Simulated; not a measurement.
# Mn4Ge4Ho4, r2SCAN: a self-consistent calculation at fixed positions

Program: an electronic-structure code (development build), plane waves with its own PAW datasets. The cell is a slab in vacuum. It was generated, and needn't be a real material.

## Input

Lengths are in Å, energies in eV and positions fractional. Keys for the starting density, mixing and convergence are left out.

```yaml
crystal:
  lattice:
    - [6.905623, 0.0, 0.0]
    - [0.009885, -8.937366, 0.0]
    - [0.0, 0.0, 19.6854033]
  atoms:
    - { symbol: Mn, position: [0.127395, 0.056573, 0.43179202] }
    - { symbol: Mn, position: [0.361114, 0.545825, 0.43316298] }
    - { symbol: Mn, position: [0.646319, 0.316979, 0.50107741] }
    - { symbol: Mn, position: [0.874835, 0.826598, 0.49661982] }
    - { symbol: Ge, position: [0.237511, 0.298405, 0.4909534] }
    - { symbol: Ge, position: [0.241175, 0.81343, 0.487042] }
    - { symbol: Ge, position: [0.750158, 0.088314, 0.44162011] }
    - { symbol: Ge, position: [0.740539, 0.58976, 0.45217225] }
    - { symbol: Ho, position: [0.042466, 0.524239, 0.54120748] }
    - { symbol: Ho, position: [0.467648, 0.015061, 0.54676215] }
    - { symbol: Ho, position: [0.547517, 0.644837, 0.56731474] }
    - { symbol: Ho, position: [0.978091, 0.146143, 0.56820798] }
kpoints:
  mp_grid: { grid: [3, 2, 1], shift: [0.0, 0.0, 0.0] }
magnetization:
  spin_polarized: false
scf:
  occupations: { method: fermi_dirac }
hamiltonian:
  pseudopotentials: { kind: paw }
  xc: r2scan
efield:
  axis: 3
  dipole_correction: true
basis:
  ecutwfc: 500
```

## Result

- Free energy: -78124.7282 eV per cell, -6510.3940 eV per atom (its zero depends on the PAW datasets)
- Energy extrapolated to zero smearing: -78123.7450 eV per cell
- Valence electrons: 200
- k-points at the start of the run: 4
- Spin: not polarised

Electrons near each atom are the smooth valence density's integral over a sphere (radii in Å: Mn 1.40, Ge 1.40, Ho 1.40). The spheres may overlap, only waves up to 11 Å⁻¹ are summed, and the values aren't ionic charges.

| Atom | Electrons |
|---|---|
| Mn 1 | 14.18 |
| Mn 2 | 14.07 |
| Mn 3 | 14.16 |
| Mn 4 | 14.26 |
| Ge 5 | 13.08 |
| Ge 6 | 13.05 |
| Ge 7 | 12.88 |
| Ge 8 | 12.98 |
| Ho 9 | 19.00 |
| Ho 10 | 18.95 |
| Ho 11 | 18.95 |
| Ho 12 | 18.95 |

Long-wave Fourier components of the smooth valence density, as the integral over the cell of the density times exp(-iG·r), in electrons:

| h k l | d, Å | Re | Im |
|---|---|---|---|
| 0 0 1 | 19.685 | -188 | 4.86 |
| 0 0 2 | 9.843 | 156 | -8.38 |
| 0 1 0 | 8.937 | 1.73 | -0.60 |
| 0 1 1 | 8.138 | -1.50 | -0.04 |
| 0 1 -1 | 8.138 | -0.96 | 0.76 |
| 1 0 0 | 6.906 | 3.53 | 0.03 |
| 0 1 2 | 6.617 | 0.24 | 0.95 |
| 0 1 -2 | 6.617 | -0.46 | -0.37 |
| 0 0 3 | 6.562 | -111 | 9.93 |
| 1 0 1 | 6.516 | -6.06 | -0.80 |
| 1 0 -1 | 6.516 | -0.95 | 0.89 |
| 1 0 2 | 5.653 | 7.56 | 1.30 |
| 1 0 -2 | 5.653 | -0.65 | -1.75 |
| 1 1 0 | 5.467 | 10.3 | -14.6 |

This state isn't known to be the ground state. Spin polarisation was switched off, and a magnetic state may lie much lower.
